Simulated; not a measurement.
# CoTiO3, a composed functional: a self-consistent calculation at fixed positions

Program: an electronic-structure code (development build), plane waves with its own PAW datasets. The cell is a known structure type with other elements put in, at an estimated volume. It was generated, and needn't be a real material.

## Input

Lengths are in Å, energies in eV and positions fractional. Keys for the starting density, mixing and convergence are left out.

```yaml
crystal:
  lattice:
    - [3.46143811, 0.0, 0.0]
    - [0.0, 3.46143811, 0.0]
    - [0.0, 0.0, 3.46143811]
  atoms:
    - { symbol: Co, position: [0.5, 0.5, 0.5] }
    - { symbol: Ti, position: [0.0, 0.0, 0.0] }
    - { symbol: O, position: [0.5, 0.0, 0.0] }
    - { symbol: O, position: [0.0, 0.5, 0.0] }
    - { symbol: O, position: [0.0, 0.0, 0.5] }
kpoints:
  mp_grid: { grid: [5, 5, 5], shift: [0.5, 0.5, 0.5] }
magnetization:
  spin_polarized: false
scf:
  occupations: { method: fermi_dirac }
  lower_state_search: "off"
hamiltonian:
  pseudopotentials: { kind: paw }
  xc: { exchange: r2scan, correlation: pbe }
basis:
  ecutwfc: 500
```

## Result

- Free energy: -9337.1947 eV per cell, -1867.4389 eV per atom (its zero depends on the PAW datasets)
- Energy extrapolated to zero smearing: -9337.0743 eV per cell
- Valence electrons: 47
- k-points at the start of the run: 10
- Spin: not polarised

Electrons near each atom are the smooth valence density's integral over a sphere (radii in Å: Co 1.39, Ti 1.40, O 0.95). The spheres may overlap, only waves up to 11 Å⁻¹ are summed, and the values aren't ionic charges.

| Atom | Electrons |
|---|---|
| Co 1 | 15.94 |
| Ti 2 | 15.28 |
| O 3 | 6.01 |
| O 4 | 6.01 |
| O 5 | 6.01 |

Long-wave Fourier components of the smooth valence density, as the integral over the cell of the density times exp(-iG·r), in electrons:

| h k l | d, Å | Re | Im |
|---|---|---|---|
| 0 0 1 | 3.461 | -0.39 | 0.00 |
| 0 1 0 | 3.461 | -0.39 | 0.00 |
| 1 0 0 | 3.461 | -0.39 | 0.00 |
| 0 1 1 | 2.448 | 13.3 | 0.00 |
| 0 1 -1 | 2.448 | 13.3 | 0.00 |
| 1 0 1 | 2.448 | 13.3 | 0.00 |
| 1 0 -1 | 2.448 | 13.3 | 0.00 |
| 1 1 0 | 2.448 | 13.3 | 0.00 |
| 1 -1 0 | 2.448 | 13.3 | 0.00 |
| 1 1 1 | 1.998 | -14.1 | 0.00 |
| 1 1 -1 | 1.998 | -14.1 | 0.00 |
| 1 -1 1 | 1.998 | -14.1 | 0.00 |
| 1 -1 -1 | 1.998 | -14.1 | 0.00 |
| 0 0 2 | 1.731 | 19.9 | 0.00 |

A later search on this cell and these settings reached a state 7.8 meV per atom lower, so the state above isn't the ground state. Spin polarisation was switched off, and a magnetic state may lie much lower.
